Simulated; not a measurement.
# Cs2InAgCl6, r2SCAN +U: a self-consistent calculation at fixed positions

Program: an electronic-structure code (development build), plane waves with its own PAW datasets. The cell matches entry 1546186 of the Crystallography Open Database, at 1.008 times its volume per atom.

## Input

Lengths are in Å, energies in eV and positions fractional. Keys for the starting density, mixing and convergence are left out.

```yaml
crystal:
  lattice:
    - [0.0, 5.248599, 5.248599]
    - [5.248599, 0.0, 5.248599]
    - [5.248599, 5.248599, 0.0]
  atoms:
    - { symbol: Cs, position: [0.25, 0.25, 0.25] }
    - { symbol: Cs, position: [0.75, 0.75, 0.75] }
    - { symbol: In, position: [0.0, 0.0, 0.0] }
    - { symbol: Ag, position: [0.5, 0.5, 0.5] }
    - { symbol: Cl, position: [0.76021, 0.23979, 0.23979] }
    - { symbol: Cl, position: [0.23979, 0.76021, 0.23979] }
    - { symbol: Cl, position: [0.23979, 0.76021, 0.76021] }
    - { symbol: Cl, position: [0.76021, 0.23979, 0.76021] }
    - { symbol: Cl, position: [0.23979, 0.23979, 0.76021] }
    - { symbol: Cl, position: [0.76021, 0.76021, 0.23979] }
kpoints:
  mp_grid: { grid: [3, 3, 3], shift: [0.0, 0.0, 0.0] }
magnetization:
  spin_polarized: false
scf:
  occupations: { method: cold, width: 0.0127 }
  lower_state_search: "off"
hamiltonian:
  pseudopotentials: { kind: paw }
  xc: r2scan
  hubbard:
    projectors: all-electron-ortho-atomic
    sites: [{ species: In, l: d, u_eff: 5.4 }]
basis:
  ecutwfc: 500
```

## Result

- Free energy: -31105.5492 eV per cell, -3110.5549 eV per atom (its zero depends on the PAW datasets)
- Energy extrapolated to zero smearing: -31105.5492 eV per cell
- Valence electrons: 92
- k-points at the start of the run: 4
- Spin: not polarised

Electrons near each atom are the smooth valence density's integral over a sphere (radii in Å: Cs 1.40, In 1.40, Ag 1.40, Cl 1.28). The spheres may overlap, only waves up to 11 Å⁻¹ are summed, and the values aren't ionic charges.

| Atom | Electrons |
|---|---|
| Cs 1 | 6.67 |
| Cs 2 | 6.67 |
| In 3 | 11.36 |
| Ag 4 | 17.85 |
| Cl 5 | 6.25 |
| Cl 6 | 6.25 |
| Cl 7 | 6.25 |
| Cl 8 | 6.25 |
| Cl 9 | 6.25 |
| Cl 10 | 6.25 |

Eigenvalues of the Hubbard occupation matrices (for one spin):

- In 3 4d: 1.00 1.00 1.00 1.00 1.00

Long-wave Fourier components of the smooth valence density, as its integral over the cell times exp(-iG·r), in electrons:

| h k l | d, Å | Re | Im |
|---|---|---|---|
| 0 0 1 | 6.061 | -3.72 | 0.00 |
| 0 1 0 | 6.061 | -3.72 | 0.00 |
| 1 0 0 | 6.061 | -3.72 | 0.00 |
| 1 1 1 | 6.061 | -3.72 | 0.00 |
| 0 1 1 | 5.249 | 26.1 | 0.00 |
| 1 0 1 | 5.249 | 26.1 | 0.00 |
| 1 1 0 | 5.249 | 26.1 | 0.00 |
| 0 1 -1 | 3.711 | 22.6 | 0.00 |
| 1 0 -1 | 3.711 | 22.6 | 0.00 |
| 1 1 2 | 3.711 | 22.6 | 0.00 |
| 1 2 1 | 3.711 | 22.6 | 0.00 |
| 1 -1 0 | 3.711 | 22.6 | 0.00 |
| 2 1 1 | 3.711 | 22.6 | 0.00 |
| 1 1 -1 | 3.165 | -5.83 | 0.00 |

This state isn't known to be the ground state.
